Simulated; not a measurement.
# YNaS2, PBE: a self-consistent calculation at fixed positions

Program: an electronic-structure code (development build), plane waves with its own PAW datasets. The cell is strained, with displaced atoms. It was generated, and needn't be a real material.

## Input

Lengths are in Å, energies in eV and positions fractional. Keys for the starting density, mixing and convergence are left out.

```yaml
crystal:
  lattice:
    - [3.927708, 0.051098, -0.034]
    - [-1.919602, 3.399509, 0.006995]
    - [-2.005956, 1.096818, 6.719791]
  atoms:
    - { symbol: "Y", position: [0.538463, 0.481582, 0.491934] }
    - { symbol: Na, position: [0.028938, 0.977506, 0.995596] }
    - { symbol: S, position: [0.251467, 0.806813, 0.709943] }
    - { symbol: S, position: [0.722565, 0.258306, 0.239149] }
kpoints:
  mp_grid: { grid: [5, 5, 3], shift: [0.5, 0.5, 0.0] }
magnetization:
  spin_polarized: false
scf:
  occupations: { method: cold, width: 0.0183 }
  lower_state_search: "off"
hamiltonian:
  pseudopotentials: { kind: paw }
  xc: pbe
basis:
  ecutwfc: 420
```

## Result

- Free energy: -7146.3723 eV per cell, -1786.5931 eV per atom (its zero depends on the PAW datasets)
- Energy extrapolated to zero smearing: -7146.3723 eV per cell
- Valence electrons: 32
- k-points at the start of the run: 38
- Spin: not polarised

Electrons near each atom are the smooth valence density's integral over a sphere (radii in Å: Y 1.40, Na 1.40, S 1.32). The spheres may overlap, only waves up to 11 Å⁻¹ are summed, and the values aren't ionic charges.

| Atom | Electrons |
|---|---|
| Y 1 | 8.89 |
| Na 2 | 8.31 |
| S 3 | 5.44 |
| S 4 | 5.39 |

Long-wave Fourier components of the smooth valence density, as its integral over the cell times exp(-iG·r), in electrons:

| h k l | d, Å | Re | Im |
|---|---|---|---|
| 0 0 1 | 6.705 | -1.77 | -0.42 |
| 1 0 0 | 3.385 | 0.51 | 0.11 |
| 0 1 0 | 3.379 | 2.02 | 0.09 |
| 0 0 2 | 3.353 | 6.80 | -1.03 |
| 1 -1 -1 | 3.329 | 1.36 | -0.02 |
| 1 0 -1 | 3.277 | 6.13 | -2.63 |
| 0 1 1 | 3.236 | 6.25 | 2.39 |
| 1 -1 0 | 3.183 | 6.01 | -5.87 |
| 0 1 -1 | 2.838 | 15.7 | -0.64 |
| 1 0 1 | 2.819 | 15.9 | -0.75 |
| 1 -1 -2 | 2.814 | 15.1 | -4.67 |
| 1 0 -2 | 2.640 | 3.07 | -0.23 |
| 0 1 2 | 2.601 | 2.03 | 0.27 |
| 1 -1 1 | 2.568 | 2.39 | -0.19 |

This state isn't known to be the ground state.
